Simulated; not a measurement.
# Si6Lu3Pt6, r2SCAN: a self-consistent calculation at fixed positions

Program: an electronic-structure code (development build), plane waves with its own PAW datasets. The cell is a slab in vacuum. It was generated, and needn't be a real material.

## Input

Lengths are in Å, energies in eV and positions fractional. Keys for the starting density, mixing and convergence are left out.

```yaml
crystal:
  lattice:
    - [5.7688, 0.0, 0.0]
    - [1.345629, -3.710345, 0.0]
    - [0.0, 0.0, 21.994617]
  atoms:
    - { symbol: Si, position: [0.541256, 0.310266, 0.145933] }
    - { symbol: Si, position: [0.832413, 0.042215, 0.315713] }
    - { symbol: Si, position: [0.179165, 0.916429, 0.489038] }
    - { symbol: Si, position: [0.784345, 0.525232, 0.018479] }
    - { symbol: Si, position: [0.090256, 0.464939, 0.191416] }
    - { symbol: Si, position: [0.374307, 0.359214, 0.35221] }
    - { symbol: Lu, position: [0.197014, 0.93057, 0.080302] }
    - { symbol: Lu, position: [0.459523, 0.89803, 0.241961] }
    - { symbol: Lu, position: [0.77399, 0.718207, 0.401975] }
    - { symbol: Pt, position: [0.56728, 0.205399, 0.045753] }
    - { symbol: Pt, position: [0.985076, 0.052488, 0.199775] }
    - { symbol: Pt, position: [0.260649, 0.912444, 0.38053] }
    - { symbol: Pt, position: [0.740339, 0.651381, 0.116739] }
    - { symbol: Pt, position: [0.056068, 0.48152, 0.297506] }
    - { symbol: Pt, position: [0.343609, 0.363546, 0.457362] }
kpoints:
  mp_grid: { grid: [4, 5, 1], shift: [0.5, 0.5, 0.0] }
magnetization:
  spin_polarized: false
scf:
  occupations: { method: gaussian, width: 0.023 }
  lower_state_search: "off"
hamiltonian:
  pseudopotentials: { kind: paw }
  xc: r2scan
basis:
  ecutwfc: 500
```

## Result

- Free energy: -123288.3127 eV per cell, -8219.2208 eV per atom (its zero depends on the PAW datasets)
- Energy extrapolated to zero smearing: -123288.3103 eV per cell
- Valence electrons: 207
- k-points at the start of the run: 10
- Spin: not polarised

Electrons near each atom are the smooth valence density's integral over a sphere (radii in Å: Si 1.40, Lu 1.40, Pt 1.40). The spheres may overlap, only waves up to 11 Å⁻¹ are summed, and the values aren't ionic charges.

| Atom | Electrons |
|---|---|
| Si 1 | 4.32 |
| Si 2 | 4.07 |
| Si 3 | 3.70 |
| Si 4 | 3.92 |
| Si 5 | 5.28 |
| Si 6 | 5.11 |
| Lu 7 | 22.83 |
| Lu 8 | 22.98 |
| Lu 9 | 23.02 |
| Pt 10 | 17.49 |
| Pt 11 | 17.79 |
| Pt 12 | 17.72 |
| Pt 13 | 17.65 |
| Pt 14 | 17.76 |
| Pt 15 | 17.44 |

Long-wave Fourier components of the smooth valence density, as its integral over the cell times exp(-iG·r), in electrons:

| h k l | d, Å | Re | Im |
|---|---|---|---|
| 0 0 1 | 21.995 | 2.97 | -133 |
| 0 0 2 | 10.997 | 0.96 | -1.23 |
| 0 0 3 | 7.332 | 3.67 | -54.4 |
| 0 0 4 | 5.499 | -11.0 | -3.44 |
| 1 0 0 | 5.423 | -4.88 | -15.0 |
| 1 0 1 | 5.266 | -11.3 | 7.06 |
| 1 0 -1 | 5.266 | 5.61 | 16.5 |
| 1 0 2 | 4.864 | -10.5 | 1.30 |
| 1 0 -2 | 4.864 | -22.3 | -1.77 |
| 0 0 5 | 4.399 | 6.71 | -42.0 |
| 1 0 3 | 4.360 | 3.34 | 6.30 |
| 1 0 -3 | 4.360 | -4.35 | -6.08 |
| 1 0 4 | 3.861 | -28.7 | -17.2 |
| 1 0 -4 | 3.861 | -7.12 | -14.1 |

This state isn't known to be the ground state.
